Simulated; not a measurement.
# C6Tb3, r2SCAN: a self-consistent calculation at fixed positions

Program: an electronic-structure code (development build), plane waves with its own PAW datasets. The cell is a slab in vacuum. It was generated, and needn't be a real material.

## Input

Lengths are in Å, energies in eV and positions fractional. Keys for the starting density, mixing and convergence are left out.

```yaml
crystal:
  lattice:
    - [3.631757, 0.0, 0.0]
    - [1.830107, 3.591417, 0.0]
    - [0.0, 0.0, 20.016203]
  atoms:
    - { symbol: C, position: [0.272611, 0.307933, 0.096379] }
    - { symbol: C, position: [0.009419, 0.817314, 0.251111] }
    - { symbol: C, position: [0.744004, 0.348767, 0.402063] }
    - { symbol: C, position: [0.426112, 0.984821, 0.118862] }
    - { symbol: C, position: [0.135505, 0.530115, 0.277328] }
    - { symbol: C, position: [0.890041, 0.026889, 0.427636] }
    - { symbol: Tb, position: [0.988781, 0.887964, 0.027169] }
    - { symbol: Tb, position: [0.734473, 0.40116, 0.190101] }
    - { symbol: Tb, position: [0.487465, 0.910696, 0.346753] }
kpoints:
  mp_grid: { grid: [6, 5, 1], shift: [0.0, 0.5, 0.0] }
magnetization:
  spin_polarized: false
scf:
  occupations: { method: fermi_dirac }
  lower_state_search: standard
hamiltonian:
  pseudopotentials: { kind: paw }
  xc: r2scan
basis:
  ecutwfc: 500
```

## Result

- Free energy: -31361.8221 eV per cell, -3484.6469 eV per atom (its zero depends on the PAW datasets)
- Energy extrapolated to zero smearing: -31361.6669 eV per cell
- Valence electrons: 81
- k-points at the start of the run: 16
- Spin: not polarised

Electrons near each atom are the smooth valence density's integral over a sphere (radii in Å: C 1.06, Tb 1.40). The spheres may overlap, only waves up to 11 Å⁻¹ are summed, and the values aren't ionic charges.

| Atom | Electrons |
|---|---|
| C 1 | 4.36 |
| C 2 | 4.63 |
| C 3 | 4.27 |
| C 4 | 4.37 |
| C 5 | 4.62 |
| C 6 | 4.17 |
| Tb 7 | 16.79 |
| Tb 8 | 16.88 |
| Tb 9 | 16.89 |

Long-wave Fourier components of the smooth valence density, as its integral over the cell times exp(-iG·r), in electrons:

| h k l | d, Å | Re | Im |
|---|---|---|---|
| 0 0 1 | 20.016 | 13.2 | -52.7 |
| 0 0 2 | 10.008 | -4.52 | -0.97 |
| 0 0 3 | 6.672 | 14.4 | -12.0 |
| 0 0 4 | 5.004 | -2.08 | -4.06 |
| 0 0 5 | 4.003 | 18.0 | 1.37 |
| 0 1 0 | 3.591 | 11.5 | 5.88 |
| 0 1 1 | 3.535 | 0.47 | 0.84 |
| 0 1 -1 | 3.535 | -0.28 | 2.64 |
| 0 1 2 | 3.380 | 6.61 | 17.7 |
| 0 1 -2 | 3.380 | 23.2 | -5.63 |
| 0 0 6 | 3.336 | 13.8 | -20.7 |
| 1 1 0 | 3.246 | 6.77 | -3.67 |
| 1 0 0 | 3.236 | 2.35 | 10.5 |
| 1 1 1 | 3.204 | 1.16 | 8.44 |

This state isn't known to be the ground state.
